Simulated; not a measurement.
# Se2SbHg, a composed functional: a self-consistent calculation at fixed positions

Program: an electronic-structure code (development build), plane waves with its own PAW datasets. The cell is a known structure type with other elements put in, at an estimated volume. It was generated, and needn't be a real material.

## Input

Lengths are in Å, energies in eV and positions fractional. Keys for the starting density, mixing and convergence are left out.

```yaml
crystal:
  lattice:
    - [2.086536, 3.613984, 0.0]
    - [-2.086536, 3.613984, 0.0]
    - [0.0, -2.40932, 7.325435]
  atoms:
    - { symbol: Se, position: [0.243, 0.243, 0.729] }
    - { symbol: Se, position: [0.757, 0.757, 0.271] }
    - { symbol: Sb, position: [0.5, 0.5, 0.5] }
    - { symbol: Hg, position: [0.0, 0.0, 0.0] }
kpoints:
  mp_grid: { grid: [5, 5, 3], shift: [0.0, 0.0, 0.0] }
magnetization:
  spin_polarized: false
scf:
  occupations: { method: tetrahedron }
  lower_state_search: "off"
hamiltonian:
  pseudopotentials: { kind: paw }
  xc: { exchange: rpbe, correlation: pbe }
basis:
  ecutwfc: 420
```

## Result

- Free energy: -31272.0631 eV per cell, -7818.0158 eV per atom (its zero depends on the PAW datasets)
- Valence electrons: 67
- k-points at the start of the run: 24
- Spin: not polarised

Electrons near each atom are the smooth valence density's integral over a sphere (radii in Å: Se 1.40, Sb 1.40, Hg 1.40). The spheres may overlap, only waves up to 11 Å⁻¹ are summed, and the values aren't ionic charges.

| Atom | Electrons |
|---|---|
| Se 1 | 14.88 |
| Se 2 | 14.88 |
| Sb 3 | 12.81 |
| Hg 4 | 18.46 |

Long-wave Fourier components of the smooth valence density, as its integral over the cell times exp(-iG·r), in electrons:

| h k l | d, Å | Re | Im |
|---|---|---|---|
| 0 0 1 | 7.325 | 1.02 | 0.00 |
| 0 0 2 | 3.663 | 1.03 | 0.00 |
| 0 1 0 | 3.566 | 5.26 | 0.00 |
| 1 1 -1 | 3.566 | 5.26 | 0.00 |
| 1 0 0 | 3.566 | 5.26 | 0.00 |
| 0 1 -1 | 3.433 | 0.11 | 0.00 |
| 1 1 0 | 3.433 | 0.11 | 0.00 |
| 1 0 -1 | 3.433 | 0.11 | 0.00 |
| 0 1 1 | 3.019 | 42.9 | 0.00 |
| 1 1 -2 | 3.019 | 42.9 | 0.00 |
| 1 0 1 | 3.019 | 42.9 | 0.00 |
| 0 1 -2 | 2.792 | 8.00 | 0.00 |
| 1 1 1 | 2.792 | 8.01 | 0.00 |
| 1 0 -2 | 2.792 | 8.00 | 0.00 |

This state isn't known to be the ground state.
